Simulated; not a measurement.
# Mn2Sb2S4As2, r2SCAN: a self-consistent calculation at fixed positions

Program: an electronic-structure code (development build), plane waves with its own PAW datasets. The cell is a known structure type with other elements put in, at an estimated volume. It was generated, and needn't be a real material.

## Input

Lengths are in Å, energies in eV and positions fractional. Keys for the starting density, mixing and convergence are left out.

```yaml
crystal:
  lattice:
    - [0.0, 3.772282, 0.0]
    - [6.205178, -1.886141, 0.0]
    - [0.163865, 0.0, -9.387888]
  atoms:
    - { symbol: Mn, position: [0.0, 0.0, 0.5] }
    - { symbol: Sb, position: [0.291, 0.582, 0.8094] }
    - { symbol: Sb, position: [0.709, 0.418, 0.1906] }
    - { symbol: S, position: [0.924, 0.848, 0.757] }
    - { symbol: S, position: [0.076, 0.152, 0.243] }
    - { symbol: As, position: [0.366, 0.732, 0.4299] }
    - { symbol: As, position: [0.634, 0.268, 0.5701] }
    - { symbol: S, position: [0.36, 0.72, 0.04884] }
    - { symbol: S, position: [0.64, 0.28, 0.95116] }
    - { symbol: Mn, position: [0.0, 0.0, 0.0] }
kpoints:
  mp_grid: { grid: [5, 3, 2], shift: [0.5, 0.5, 0.5] }
magnetization:
  spin_polarized: false
scf:
  occupations: { method: fermi_dirac, width: 0.0314 }
  lower_state_search: "off"
hamiltonian:
  pseudopotentials: { kind: paw }
  xc: r2scan
basis:
  ecutwfc: 500
```

## Result

- Free energy: -34155.9440 eV per cell, -3415.5944 eV per atom (its zero depends on the PAW datasets)
- Energy extrapolated to zero smearing: -34155.9206 eV per cell
- Valence electrons: 114
- k-points at the start of the run: 15
- Spin: not polarised

Electrons near each atom are the smooth valence density's integral over a sphere (radii in Å: Mn 1.40, Sb 1.40, S 1.32, As 1.40). The spheres may overlap, only waves up to 11 Å⁻¹ are summed, and the values aren't ionic charges.

| Atom | Electrons |
|---|---|
| Mn 1 | 14.24 |
| Sb 2 | 13.01 |
| Sb 3 | 13.01 |
| S 4 | 5.36 |
| S 5 | 5.36 |
| As 6 | 13.74 |
| As 7 | 13.74 |
| S 8 | 5.37 |
| S 9 | 5.37 |
| Mn 10 | 14.19 |

Long-wave Fourier components of the smooth valence density, as its integral over the cell times exp(-iG·r), in electrons:

| h k l | d, Å | Re | Im |
|---|---|---|---|
| 0 0 1 | 9.388 | -4.71 | 0.00 |
| 0 1 0 | 6.204 | 5.64 | 0.00 |
| 0 1 1 | 5.218 | -11.2 | 0.00 |
| 0 1 -1 | 5.135 | -1.61 | 0.00 |
| 0 0 2 | 4.694 | 22.7 | 0.00 |
| 0 1 2 | 3.775 | 8.88 | 0.00 |
| 0 1 -2 | 3.712 | 50.4 | 0.00 |
| 1 0 0 | 3.609 | 4.71 | 0.00 |
| 1 -1 0 | 3.609 | 4.70 | 0.00 |
| 1 0 1 | 3.374 | 13.8 | 0.00 |
| 1 -1 -1 | 3.374 | 13.8 | 0.00 |
| 1 0 -1 | 3.363 | 1.44 | 0.00 |
| 1 -1 1 | 3.363 | 1.44 | 0.00 |
| 0 0 3 | 3.129 | -18.8 | 0.00 |

This state isn't known to be the ground state.
